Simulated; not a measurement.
# KZnF6Cl2, a composed functional: a self-consistent calculation at fixed positions

Program: an electronic-structure code (development build), plane waves with its own PAW datasets. The cell is a known structure type with other elements put in, then strained and with its atoms displaced. It was generated, and needn't be a real material.

## Input

Lengths are in Å, energies in eV and positions fractional. Keys for the starting density, mixing and convergence are left out.

```yaml
crystal:
  lattice:
    - [0.090988, 4.429922, 4.333669]
    - [4.51426, 0.021374, 4.403283]
    - [4.435391, 4.420668, 0.100242]
  atoms:
    - { symbol: K, position: [0.476806, 0.50777, 0.497569] }
    - { symbol: Zn, position: [0.998368, 0.996786, 0.99979] }
    - { symbol: F, position: [0.793678, 0.240762, 0.202018] }
    - { symbol: F, position: [0.218009, 0.776987, 0.182992] }
    - { symbol: F, position: [0.201142, 0.75333, 0.813652] }
    - { symbol: F, position: [0.73961, 0.207292, 0.777595] }
    - { symbol: F, position: [0.224857, 0.204671, 0.769846] }
    - { symbol: F, position: [0.817615, 0.782271, 0.197308] }
    - { symbol: Cl, position: [0.234297, 0.268065, 0.288467] }
    - { symbol: Cl, position: [0.721085, 0.810109, 0.734105] }
kpoints:
  mp_grid: { grid: [2, 2, 2], shift: [0, 0, 0] }
magnetization:
  spin_polarized: false
scf:
  occupations: { method: fermi_dirac, width: 0.0143 }
hamiltonian:
  pseudopotentials: { kind: paw }
  xc:
    exchange: pbe
    correlation: pbe
    exx: { coeff: 0.285, omega: 0.261 }
basis:
  ecutwfc: 420
```

## Result

The hybrid ran on the mesh above. Its free energy and density were then corrected to a 4×4×4 mesh, by adding the change that a PBE run showed between the two meshes.

- Free energy: -11853.5109 eV per cell, -1185.3511 eV per atom (its zero depends on the PAW datasets)
- Valence electrons: 77
- k-points at the start of the run: 8
- Spin: not polarised

Electrons near each atom are the smooth valence density's integral over a sphere (radii in Å: K 1.40, Zn 1.40, F 0.96, Cl 1.28). The spheres may overlap, only waves up to 11 Å⁻¹ are summed, and the values aren't ionic charges.

| Atom | Electrons |
|---|---|
| K 1 | 7.92 |
| Zn 2 | 12.80 |
| F 3 | 6.63 |
| F 4 | 6.68 |
| F 5 | 6.63 |
| F 6 | 6.58 |
| F 7 | 6.63 |
| F 8 | 6.66 |
| Cl 9 | 5.69 |
| Cl 10 | 5.69 |

Long-wave Fourier components of the smooth valence density, as its integral over the cell times exp(-iG·r), in electrons:

| h k l | d, Å | Re | Im |
|---|---|---|---|
| 1 1 1 | 5.147 | 10.9 | -0.12 |
| 0 1 0 | 5.114 | 10.9 | 0.52 |
| 1 0 0 | 5.006 | 10.9 | -1.34 |
| 0 0 1 | 4.991 | 12.4 | 0.45 |
| 0 1 1 | 4.427 | 20.1 | 7.34 |
| 1 0 1 | 4.415 | 20.4 | -3.28 |
| 1 1 0 | 4.316 | 20.1 | 5.61 |
| 1 2 1 | 3.152 | 10.1 | 1.20 |
| 1 1 2 | 3.130 | 11.9 | -3.12 |
| 1 -1 0 | 3.122 | 9.38 | 0.67 |
| 2 1 1 | 3.097 | 12.0 | -2.09 |
| 0 1 -1 | 3.075 | 11.4 | 0.75 |
| 1 0 -1 | 3.032 | 12.5 | 3.92 |
| 1 2 2 | 2.695 | 3.07 | 2.26 |

This state isn't known to be the ground state.
